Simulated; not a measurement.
# B2N2O6, PBE: a self-consistent calculation at fixed positions

Program: an electronic-structure code (development build), plane waves with its own PAW datasets. The cell is a known structure type with other elements put in, at an estimated volume. It was generated, and needn't be a real material.

## Input

Lengths are in Å, energies in eV and positions fractional. Keys for the starting density, mixing and convergence are left out.

```yaml
crystal:
  lattice:
    - [1.78293, -3.999835, 0.0]
    - [0.0, 2.397287, -3.664773]
    - [5.378087, 0.0, 0.0]
  atoms:
    - { symbol: B, position: [0.0, 0.0, 0.0] }
    - { symbol: B, position: [0.0, 0.5, 0.5] }
    - { symbol: "N", position: [0.5, 0.75, 0.75] }
    - { symbol: "N", position: [0.5, 0.25, 0.25] }
    - { symbol: O, position: [0.986, 0.75, 0.75] }
    - { symbol: O, position: [0.5, 0.236, 0.75] }
    - { symbol: O, position: [0.014, 0.264, 0.75] }
    - { symbol: O, position: [0.014, 0.25, 0.25] }
    - { symbol: O, position: [0.5, 0.764, 0.25] }
    - { symbol: O, position: [0.986, 0.736, 0.25] }
kpoints:
  mp_grid: { grid: [5, 5, 4], shift: [0.0, 0.0, 0.0] }
magnetization:
  spin_polarized: false
scf:
  occupations: { method: fermi_dirac }
  lower_state_search: "off"
hamiltonian:
  pseudopotentials: { kind: paw }
  xc: pbe
basis:
  ecutwfc: 420
```

## Result

- Free energy: -4456.3685 eV per cell, -445.6368 eV per atom (its zero depends on the PAW datasets)
- Energy extrapolated to zero smearing: -4456.2029 eV per cell
- Valence electrons: 52
- k-points at the start of the run: 33
- Spin: not polarised

Electrons near each atom are the smooth valence density's integral over a sphere (radii in Å: B 1.15, N 1.02, O 0.95). The spheres may overlap, only waves up to 11 Å⁻¹ are summed, and the values aren't ionic charges.

| Atom | Electrons |
|---|---|
| B 1 | 3.11 |
| B 2 | 3.11 |
| N 3 | 4.07 |
| N 4 | 4.07 |
| O 5 | 5.50 |
| O 6 | 5.50 |
| O 7 | 5.50 |
| O 8 | 5.50 |
| O 9 | 5.50 |
| O 10 | 5.50 |

Long-wave Fourier components of the smooth valence density, as its integral over the cell times exp(-iG·r), in electrons:

| h k l | d, Å | Re | Im |
|---|---|---|---|
| 1 0 0 | 3.347 | 4.85 | 0.00 |
| 1 -1 1 | 3.347 | 4.85 | 0.00 |
| 0 1 1 | 3.347 | 4.85 | 0.00 |
| 1 0 2 | 2.596 | -0.89 | 0.00 |
| 1 -1 -1 | 2.596 | -0.89 | 0.00 |
| 0 1 -1 | 2.596 | -0.89 | 0.00 |
| 0 0 2 | 2.373 | -24.7 | 0.00 |
| 2 -1 1 | 2.190 | -1.22 | 0.00 |
| 1 1 1 | 2.190 | -1.22 | 0.00 |
| 1 -2 0 | 2.190 | -1.22 | 0.00 |
| 2 -1 0 | 1.988 | 2.08 | 0.00 |
| 2 -1 2 | 1.988 | -2.08 | 0.00 |
| 1 1 2 | 1.988 | 2.08 | 0.00 |
| 1 -2 -1 | 1.988 | -2.08 | 0.00 |

This state isn't known to be the ground state.
